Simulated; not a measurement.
# Sb3Ti2Ag, PBE: a self-consistent calculation at fixed positions

Program: an electronic-structure code (development build), plane waves with its own PAW datasets. The cell is a known structure type with other elements put in, then strained and with its atoms displaced. It was generated, and needn't be a real material.

## Input

Lengths are in Å, energies in eV and positions fractional. Keys for the starting density, mixing and convergence are left out.

```yaml
crystal:
  lattice:
    - [4.004234, 0.018012, -0.00511]
    - [0.018012, 3.971131, -0.02329]
    - [-0.011258, -0.05131, 8.843954]
  atoms:
    - { symbol: Sb, position: [0.02317, 0.502402, 0.378953] }
    - { symbol: Sb, position: [0.490098, 0.998649, 0.610239] }
    - { symbol: Ti, position: [0.001606, 0.498127, 0.743778] }
    - { symbol: Ti, position: [0.517712, 0.022633, 0.265254] }
    - { symbol: Sb, position: [0.472951, 0.474294, 0.005023] }
    - { symbol: Ag, position: [0.012707, 0.010376, 0.003493] }
kpoints:
  mp_grid: { grid: [5, 5, 2], shift: [0.0, 0.0, 0.0] }
magnetization:
  spin_polarized: false
scf:
  occupations: { method: gaussian, width: 0.0975 }
  lower_state_search: "off"
hamiltonian:
  pseudopotentials: { kind: paw }
  xc: pbe
basis:
  ecutwfc: 420
```

## Result

- Free energy: -32044.2731 eV per cell, -5340.7122 eV per atom (its zero depends on the PAW datasets)
- Energy extrapolated to zero smearing: -32044.2553 eV per cell
- Valence electrons: 88
- k-points at the start of the run: 26
- Spin: not polarised

Electrons near each atom are the smooth valence density's integral over a sphere (radii in Å: Sb 1.40, Ti 1.40, Ag 1.40). The spheres may overlap, only waves up to 11 Å⁻¹ are summed, and the values aren't ionic charges.

| Atom | Electrons |
|---|---|
| Sb 1 | 13.06 |
| Sb 2 | 13.04 |
| Ti 3 | 10.55 |
| Ti 4 | 10.62 |
| Sb 5 | 13.19 |
| Ag 6 | 18.18 |

Long-wave Fourier components of the smooth valence density, as its integral over the cell times exp(-iG·r), in electrons:

| h k l | d, Å | Re | Im |
|---|---|---|---|
| 0 0 1 | 8.844 | 9.60 | -1.50 |
| 0 0 2 | 4.422 | 11.3 | -0.17 |
| 1 0 0 | 4.004 | 4.07 | -4.41 |
| 0 1 0 | 3.971 | 4.07 | -3.82 |
| 1 0 -1 | 3.651 | 4.78 | -4.35 |
| 1 0 1 | 3.644 | 5.39 | 1.56 |
| 0 1 -1 | 3.638 | 4.27 | 0.17 |
| 0 1 1 | 3.607 | 2.05 | -5.42 |
| 1 0 -2 | 2.972 | 2.05 | -18.7 |
| 0 1 -2 | 2.972 | 5.18 | 14.4 |
| 1 0 2 | 2.964 | 2.94 | 12.0 |
| 0 0 3 | 2.948 | 33.9 | -0.88 |
| 0 1 2 | 2.937 | 5.16 | -16.4 |
| 1 1 0 | 2.832 | -10.3 | 3.47 |

This state isn't known to be the ground state.
